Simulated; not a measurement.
# In2Sb4S8Zn2, a composed functional: a self-consistent calculation at fixed positions

Program: an electronic-structure code (development build), plane waves with its own PAW datasets. The cell is a known structure type with other elements put in, at an estimated volume. It was generated, and needn't be a real material.

## Input

Lengths are in Å, energies in eV and positions fractional. Keys for the starting density, mixing and convergence are left out.

```yaml
crystal:
  lattice:
    - [0.0, 3.804766, 0.0]
    - [9.874137, -1.902383, 0.0]
    - [-4.520883, 1.902383, -10.00893]
  atoms:
    - { symbol: In, position: [0.33726, 0.11451, 0.43999] }
    - { symbol: In, position: [0.66274, 0.88549, 0.56001] }
    - { symbol: Sb, position: [0.04708, 0.31675, 0.22259] }
    - { symbol: Sb, position: [0.95292, 0.68325, 0.77741] }
    - { symbol: Sb, position: [0.29768, 0.68734, 0.09198] }
    - { symbol: Sb, position: [0.70232, 0.31266, 0.90802] }
    - { symbol: S, position: [0.21209, 0.07956, 0.65538] }
    - { symbol: S, position: [0.78791, 0.92044, 0.34462] }
    - { symbol: S, position: [0.67978, 0.50055, 0.14099] }
    - { symbol: S, position: [0.32022, 0.49945, 0.85901] }
    - { symbol: S, position: [0.46155, 0.1378, 0.2147] }
    - { symbol: S, position: [0.53845, 0.8622, 0.7853] }
    - { symbol: S, position: [0.0972, 0.17155, 0.97715] }
    - { symbol: S, position: [0.9028, 0.82845, 0.02285] }
    - { symbol: Zn, position: [0.89565, 0.3259, 0.5346] }
    - { symbol: Zn, position: [0.10435, 0.6741, 0.4654] }
kpoints:
  mp_grid: { grid: [5, 2, 2], shift: [0.5, 0.0, 0.0] }
magnetization:
  spin_polarized: false
scf:
  occupations: { method: cold, width: 0.0186 }
  lower_state_search: "off"
hamiltonian:
  pseudopotentials: { kind: paw }
  xc: { exchange: { slater: 0.47, b88: 0.53 }, correlation: pbe }
basis:
  ecutwfc: 420
```

## Result

- Free energy: -50220.1726 eV per cell, -3138.7608 eV per atom (its zero depends on the PAW datasets)
- Energy extrapolated to zero smearing: -50220.1723 eV per cell
- Valence electrons: 158
- k-points at the start of the run: 12
- Spin: not polarised

Electrons near each atom are the smooth valence density's integral over a sphere (radii in Å: In 1.40, Sb 1.40, S 1.32, Zn 1.40). The spheres may overlap, only waves up to 11 Å⁻¹ are summed, and the values aren't ionic charges.

| Atom | Electrons |
|---|---|
| In 1 | 11.58 |
| In 2 | 11.58 |
| Sb 3 | 12.99 |
| Sb 4 | 12.99 |
| Sb 5 | 12.97 |
| Sb 6 | 12.97 |
| S 7 | 5.28 |
| S 8 | 5.28 |
| S 9 | 5.27 |
| S 10 | 5.27 |
| S 11 | 5.25 |
| S 12 | 5.25 |
| S 13 | 5.25 |
| S 14 | 5.25 |
| Zn 15 | 10.98 |
| Zn 16 | 10.98 |

Long-wave Fourier components of the smooth valence density, as its integral over the cell times exp(-iG·r), in electrons:

| h k l | d, Å | Re | Im |
|---|---|---|---|
| 0 0 1 | 10.009 | -2.52 | 0.00 |
| 0 1 0 | 8.999 | -3.29 | 0.00 |
| 0 1 -1 | 8.707 | -8.25 | 0.00 |
| 0 1 1 | 5.637 | -33.2 | 0.00 |
| 0 1 -2 | 5.424 | -3.93 | 0.00 |
| 0 0 2 | 5.005 | 16.4 | 0.00 |
| 0 2 -1 | 4.933 | -5.55 | 0.00 |
| 0 2 0 | 4.499 | -33.3 | 0.00 |
| 0 2 -2 | 4.354 | -10.3 | 0.00 |
| 0 1 2 | 3.765 | 13.4 | 0.00 |
| 1 0 0 | 3.717 | 16.6 | 0.00 |
| 1 -1 1 | 3.717 | 16.6 | 0.00 |
| 0 1 -3 | 3.657 | -22.5 | 0.00 |
| 1 0 1 | 3.605 | -21.1 | 0.00 |

This state isn't known to be the ground state.
